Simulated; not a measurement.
# Hf4O8, PBE: a self-consistent calculation at fixed positions

Program: an electronic-structure code (development build), plane waves with its own PAW datasets. The cell is disordered. It was generated, and needn't be a real material.

## Input

Lengths are in Å, energies in eV and positions fractional. Keys for the starting density, mixing and convergence are left out.

```yaml
crystal:
  lattice:
    - [4.942418, -0.586984, -0.204916]
    - [-0.08255, 6.758184, -0.693789]
    - [0.134825, -0.942217, 4.466859]
  atoms:
    - { symbol: Hf, position: [0.809495, 0.124887, 0.188415] }
    - { symbol: Hf, position: [0.520854, 0.681277, 0.052124] }
    - { symbol: Hf, position: [0.240035, 0.000748, 0.531451] }
    - { symbol: Hf, position: [0.979798, 0.422995, 0.821797] }
    - { symbol: O, position: [0.70128, 0.097603, 0.678965] }
    - { symbol: O, position: [0.350364, 0.024861, 0.039262] }
    - { symbol: O, position: [0.943584, 0.692865, 0.292281] }
    - { symbol: O, position: [0.064383, 0.856519, 0.915963] }
    - { symbol: O, position: [0.795552, 0.7649, 0.668464] }
    - { symbol: O, position: [0.556038, 0.441281, 0.523913] }
    - { symbol: O, position: [0.228811, 0.682958, 0.646346] }
    - { symbol: O, position: [0.392029, 0.312747, 0.925474] }
kpoints:
  mp_grid: { grid: [4, 3, 4], shift: [0.5, 0.0, 0.5] }
magnetization:
  spin_polarized: false
scf:
  occupations: { method: fermi_dirac }
  lower_state_search: "off"
hamiltonian:
  pseudopotentials: { kind: paw }
  xc: pbe
basis:
  ecutwfc: 420
```

## Result

- Free energy: -67413.3514 eV per cell, -5617.7793 eV per atom (its zero depends on the PAW datasets)
- Energy extrapolated to zero smearing: -67413.2273 eV per cell
- Valence electrons: 152
- k-points at the start of the run: 24
- Spin: not polarised

Electrons near each atom are the smooth valence density's integral over a sphere (radii in Å: Hf 1.40, O 0.95). The spheres may overlap, only waves up to 11 Å⁻¹ are summed, and the values aren't ionic charges.

| Atom | Electrons |
|---|---|
| Hf 1 | 23.89 |
| Hf 2 | 23.78 |
| Hf 3 | 23.85 |
| Hf 4 | 23.81 |
| O 5 | 5.59 |
| O 6 | 5.61 |
| O 7 | 5.54 |
| O 8 | 5.59 |
| O 9 | 5.49 |
| O 10 | 5.42 |
| O 11 | 5.56 |
| O 12 | 5.51 |

Long-wave Fourier components of the smooth valence density, as its integral over the cell times exp(-iG·r), in electrons:

| h k l | d, Å | Re | Im |
|---|---|---|---|
| 0 1 0 | 6.417 | 11.8 | 2.61 |
| 1 0 0 | 4.941 | 7.34 | 3.06 |
| 0 0 1 | 4.347 | 15.7 | 9.54 |
| 0 1 -1 | 4.255 | -21.1 | 23.3 |
| 1 -1 0 | 4.180 | -11.7 | 6.20 |
| 1 1 0 | 3.694 | 10.9 | -24.9 |
| 1 -1 1 | 3.321 | 12.7 | 23.7 |
| 1 0 -1 | 3.307 | -23.9 | 3.92 |
| 1 0 1 | 3.222 | 8.84 | 28.8 |
| 0 2 0 | 3.208 | 10.6 | -17.6 |
| 0 1 1 | 3.176 | -17.1 | -14.8 |
| 1 1 -1 | 3.135 | -8.01 | 20.5 |
| 0 2 -1 | 3.069 | 12.5 | -18.4 |
| 1 -2 0 | 2.862 | -5.42 | -35.4 |

This state isn't known to be the ground state.
